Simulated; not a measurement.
# H4PtNa2, PBE: a self-consistent calculation at fixed positions

Program: an electronic-structure code (development build), plane waves with its own PAW datasets. The cell is strained, with displaced atoms. It was generated, and needn't be a real material.

## Input

Lengths are in Å, energies in eV and positions fractional. Keys for the starting density, mixing and convergence are left out.

```yaml
crystal:
  lattice:
    - [-2.576816, 2.613125, 3.280152]
    - [2.541394, -2.598577, 3.241426]
    - [2.553318, 2.57508, -3.268878]
  atoms:
    - { symbol: H, position: [0.196193, 0.208816, 0.411302] }
    - { symbol: H, position: [0.21047, 0.768672, 0.974741] }
    - { symbol: H, position: [0.780033, 0.787191, 0.568954] }
    - { symbol: H, position: [0.776942, 0.2075, 0.996971] }
    - { symbol: Pt, position: [0.998818, 0.001014, 0.007589] }
    - { symbol: Na, position: [0.757056, 0.248578, 0.504113] }
    - { symbol: Na, position: [0.25229, 0.755268, 0.499399] }
kpoints:
  mp_grid: { grid: [5, 5, 5], shift: [0.5, 0.5, 0.5] }
magnetization:
  spin_polarized: false
scf:
  occupations: { method: fermi_dirac }
  lower_state_search: "off"
hamiltonian:
  pseudopotentials: { kind: paw }
  xc: pbe
basis:
  ecutwfc: 420
```

## Result

- Free energy: -15561.3851 eV per cell, -2223.0550 eV per atom (its zero depends on the PAW datasets)
- Energy extrapolated to zero smearing: -15561.3851 eV per cell
- Valence electrons: 40
- k-points at the start of the run: 63
- Spin: not polarised

Electrons near each atom are the smooth valence density's integral over a sphere (radii in Å: H 0.66, Pt 1.40, Na 1.40). The spheres may overlap, only waves up to 11 Å⁻¹ are summed, and the values aren't ionic charges.

| Atom | Electrons |
|---|---|
| H 1 | 0.86 |
| H 2 | 0.73 |
| H 3 | 0.76 |
| H 4 | 0.77 |
| Pt 5 | 17.69 |
| Na 6 | 8.31 |
| Na 7 | 8.31 |

Long-wave Fourier components of the smooth valence density, as its integral over the cell times exp(-iG·r), in electrons:

| h k l | d, Å | Re | Im |
|---|---|---|---|
| 1 0 0 | 4.069 | 14.6 | 0.14 |
| 0 1 -1 | 4.051 | 13.9 | 0.54 |
| 1 0 -1 | 4.036 | 14.1 | 0.73 |
| 0 1 0 | 3.994 | 14.5 | -0.05 |
| 1 -1 0 | 3.652 | -1.49 | 0.58 |
| 0 0 1 | 3.619 | -1.52 | -0.43 |
| 1 1 -1 | 3.261 | 0.93 | 1.07 |
| 1 -1 1 | 2.594 | 19.5 | -0.85 |
| 1 -1 -1 | 2.547 | 19.2 | 0.64 |
| 2 0 -1 | 2.445 | 20.7 | 0.07 |
| 1 1 -2 | 2.428 | 20.6 | 0.57 |
| 0 2 -1 | 2.419 | 20.6 | 0.03 |
| 1 1 0 | 2.417 | 20.6 | -0.47 |
| 2 -1 0 | 2.192 | 6.42 | 0.22 |

This state isn't known to be the ground state.
